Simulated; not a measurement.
# Ag2Si2Sr, r2SCAN: a self-consistent calculation at fixed positions

Program: an electronic-structure code (development build), plane waves with its own PAW datasets. The cell is a known structure type with other elements put in, then strained and with its atoms displaced. It was generated, and needn't be a real material.

## Input

Lengths are in Å, energies in eV and positions fractional. Keys for the starting density, mixing and convergence are left out.

```yaml
crystal:
  lattice:
    - [0.026092, 4.131832, 0.032671]
    - [4.21961, 0.026092, -0.074619]
    - [2.213678, 2.039194, -5.0662]
  atoms:
    - { symbol: Ag, position: [0.807011, 0.234009, 0.484911] }
    - { symbol: Ag, position: [0.285226, 0.776624, 0.519214] }
    - { symbol: Si, position: [0.359611, 0.360209, 0.270572] }
    - { symbol: Si, position: [0.647223, 0.665314, 0.757757] }
    - { symbol: Sr, position: [0.007599, 0.006892, 0.026678] }
kpoints:
  mp_grid: { grid: [5, 5, 4], shift: [0.0, 0.0, 0.5] }
magnetization:
  spin_polarized: false
scf:
  occupations: { method: fermi_dirac, width: 0.1119 }
  lower_state_search: "off"
hamiltonian:
  pseudopotentials: { kind: paw }
  xc: r2scan
basis:
  ecutwfc: 500
```

## Result

- Free energy: -20040.4837 eV per cell, -4008.0967 eV per atom (its zero depends on the PAW datasets)
- Energy extrapolated to zero smearing: -20040.4523 eV per cell
- Valence electrons: 56
- k-points at the start of the run: 50
- Spin: not polarised

Electrons near each atom are the smooth valence density's integral over a sphere (radii in Å: Ag 1.40, Si 1.40, Sr 1.40). The spheres may overlap, only waves up to 11 Å⁻¹ are summed, and the values aren't ionic charges.

| Atom | Electrons |
|---|---|
| Ag 1 | 18.68 |
| Ag 2 | 18.60 |
| Si 3 | 3.96 |
| Si 4 | 3.75 |
| Sr 5 | 8.17 |

Long-wave Fourier components of the smooth valence density, as its integral over the cell times exp(-iG·r), in electrons:

| h k l | d, Å | Re | Im |
|---|---|---|---|
| 0 0 1 | 5.042 | -25.3 | -0.79 |
| 0 1 1 | 3.941 | -4.19 | -0.44 |
| 1 0 0 | 3.845 | 5.58 | -0.82 |
| 0 1 0 | 3.842 | 7.71 | -0.21 |
| 1 0 1 | 3.801 | 4.09 | -1.29 |
| 1 1 1 | 2.970 | -16.9 | 6.63 |
| 1 -1 0 | 2.932 | -17.0 | 6.31 |
| 0 1 2 | 2.676 | 12.5 | -2.16 |
| 1 0 -1 | 2.628 | 1.12 | 1.65 |
| 1 0 2 | 2.587 | 1.23 | -0.54 |
| 0 1 -1 | 2.584 | 4.20 | 0.48 |
| 1 -1 -1 | 2.576 | 24.2 | -4.52 |
| 1 1 2 | 2.575 | 23.7 | -8.95 |
| 1 1 0 | 2.544 | 24.1 | -7.28 |

This state isn't known to be the ground state.
